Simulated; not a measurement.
# Tm3NdTl2, PBE: a self-consistent calculation at fixed positions

Program: an electronic-structure code (development build), plane waves with its own PAW datasets. The cell is a known structure type with other elements put in, at an estimated volume. It was generated, and needn't be a real material.

## Input

Lengths are in Å, energies in eV and positions fractional. Keys for the starting density, mixing and convergence are left out.

```yaml
crystal:
  lattice:
    - [2.56301, 4.439262, 0.0]
    - [-2.56301, 4.439262, 0.0]
    - [0.0, 0.0, 8.164934]
  atoms:
    - { symbol: Tm, position: [0.3333, 0.3334, 0.641] }
    - { symbol: Tm, position: [0.6667, 0.6666, 0.359] }
    - { symbol: Tm, position: [0.0, 0.0, 0.5] }
    - { symbol: Nd, position: [0.0, 0.0, 0.0] }
    - { symbol: Tl, position: [0.3333, 0.3334, 0.25062] }
    - { symbol: Tl, position: [0.6667, 0.6666, 0.74938] }
kpoints:
  mp_grid: { grid: [4, 4, 3], shift: [0.0, 0.0, 0.0] }
magnetization:
  spin_polarized: false
scf:
  occupations: { method: fermi_dirac, width: 0.1348 }
  lower_state_search: "off"
hamiltonian:
  pseudopotentials: { kind: paw }
  xc: pbe
basis:
  ecutwfc: 420
```

## Result

- Free energy: -68953.2926 eV per cell, -11492.2154 eV per atom (its zero depends on the PAW datasets)
- Energy extrapolated to zero smearing: -68951.9998 eV per cell
- Valence electrons: 109
- k-points at the start of the run: 17
- Spin: not polarised

Electrons near each atom are the smooth valence density's integral over a sphere (radii in Å: Tm 1.40, Nd 1.40, Tl 1.40). The spheres may overlap, only waves up to 11 Å⁻¹ are summed, and the values aren't ionic charges.

| Atom | Electrons |
|---|---|
| Tm 1 | 20.94 |
| Tm 2 | 20.94 |
| Tm 3 | 20.97 |
| Nd 4 | 11.41 |
| Tl 5 | 11.47 |
| Tl 6 | 11.47 |

Long-wave Fourier components of the smooth valence density, as its integral over the cell times exp(-iG·r), in electrons:

| h k l | d, Å | Re | Im |
|---|---|---|---|
| 0 0 1 | 8.165 | -36.6 | 0.00 |
| 0 1 0 | 4.439 | -0.15 | 0.00 |
| 1 0 0 | 4.439 | -0.12 | 0.00 |
| 1 1 0 | 4.439 | -0.12 | 0.00 |
| 0 0 2 | 4.082 | 1.68 | 0.00 |
| 0 1 1 | 3.900 | 10.7 | 0.00 |
| 0 1 -1 | 3.900 | -6.73 | 0.00 |
| 1 0 1 | 3.900 | 10.7 | 0.00 |
| 1 0 -1 | 3.900 | -6.75 | 0.00 |
| 1 1 1 | 3.900 | -6.75 | 0.00 |
| 1 1 -1 | 3.900 | 10.7 | 0.00 |
| 0 1 2 | 3.005 | 5.57 | 0.00 |
| 0 1 -2 | 3.005 | 59.0 | 0.00 |
| 1 0 2 | 3.005 | 5.55 | 0.00 |

This state isn't known to be the ground state.
